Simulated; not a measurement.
# Be4B2Ag4Br4, r2SCAN: a self-consistent calculation at fixed positions

Program: an electronic-structure code (development build), plane waves with its own PAW datasets. The cell is a stack of two films. It was generated, and needn't be a real material.

## Input

Lengths are in Å, energies in eV and positions fractional. Keys for the starting density, mixing and convergence are left out.

```yaml
crystal:
  lattice:
    - [3.827199, -0.025088, -0.028845]
    - [1.891873, 3.229267, -0.074739]
    - [-0.167425, -0.404261, 21.008377]
  atoms:
    - { symbol: Be, position: [0.548306, 0.886626, 0.040244] }
    - { symbol: Be, position: [0.77227, 0.25705, 0.131833] }
    - { symbol: Be, position: [0.126417, 0.620681, 0.080566] }
    - { symbol: Be, position: [0.467457, 0.909437, 0.188622] }
    - { symbol: B, position: [0.12576, 0.589156, 0.997763] }
    - { symbol: B, position: [0.5205, 0.921578, 0.116565] }
    - { symbol: Ag, position: [0.637829, 0.220059, 0.274753] }
    - { symbol: Ag, position: [0.003053, 0.403387, 0.455532] }
    - { symbol: Ag, position: [0.282635, 0.836535, 0.636883] }
    - { symbol: Ag, position: [0.58694, 0.149989, 0.834079] }
    - { symbol: Br, position: [0.336008, 0.818271, 0.364916] }
    - { symbol: Br, position: [0.639214, 0.113513, 0.552531] }
    - { symbol: Br, position: [0.977309, 0.511606, 0.739652] }
    - { symbol: Br, position: [0.259556, 0.85054, 0.926113] }
kpoints:
  mp_grid: { grid: [5, 6, 1], shift: [0.5, 0.0, 0.5] }
magnetization:
  spin_polarized: false
scf:
  occupations: { method: gaussian, width: 0.015 }
  lower_state_search: "off"
hamiltonian:
  pseudopotentials: { kind: paw }
  xc: r2scan
basis:
  ecutwfc: 500
```

## Result

- Free energy: -42269.1880 eV per cell, -3019.2277 eV per atom (its zero depends on the PAW datasets)
- Energy extrapolated to zero smearing: -42269.1876 eV per cell
- Valence electrons: 118
- k-points at the start of the run: 16
- Spin: not polarised

Electrons near each atom are the smooth valence density's integral over a sphere (radii in Å: Be 1.31, B 1.15, Ag 1.40, Br 1.40). The spheres may overlap, only waves up to 11 Å⁻¹ are summed, and the values aren't ionic charges.

| Atom | Electrons |
|---|---|
| Be 1 | 2.38 |
| Be 2 | 1.80 |
| Be 3 | 2.23 |
| Be 4 | 2.22 |
| B 5 | 2.68 |
| B 6 | 3.29 |
| Ag 7 | 17.95 |
| Ag 8 | 17.85 |
| Ag 9 | 17.84 |
| Ag 10 | 17.86 |
| Br 11 | 6.14 |
| Br 12 | 6.11 |
| Br 13 | 6.07 |
| Br 14 | 6.18 |

Long-wave Fourier components of the smooth valence density, as its integral over the cell times exp(-iG·r), in electrons:

| h k l | d, Å | Re | Im |
|---|---|---|---|
| 0 0 1 | 20.995 | -18.3 | 7.11 |
| 0 0 2 | 10.498 | -7.70 | 11.7 |
| 0 0 3 | 6.998 | -3.03 | 8.65 |
| 0 0 4 | 5.249 | -4.83 | -5.31 |
| 0 0 5 | 4.199 | -1.84 | -36.4 |
| 0 0 6 | 3.499 | 4.28 | 31.1 |
| 1 0 0 | 3.315 | -11.8 | 0.28 |
| 1 0 1 | 3.277 | -1.14 | 5.14 |
| 1 1 0 | 3.275 | 4.59 | 6.42 |
| 1 0 -1 | 3.272 | -25.8 | 8.37 |
| 1 1 -1 | 3.252 | 0.56 | 17.2 |
| 0 1 0 | 3.240 | 9.52 | -14.1 |
| 0 1 -1 | 3.220 | 20.4 | -7.76 |
| 1 1 1 | 3.220 | 2.79 | 15.3 |

This state isn't known to be the ground state.
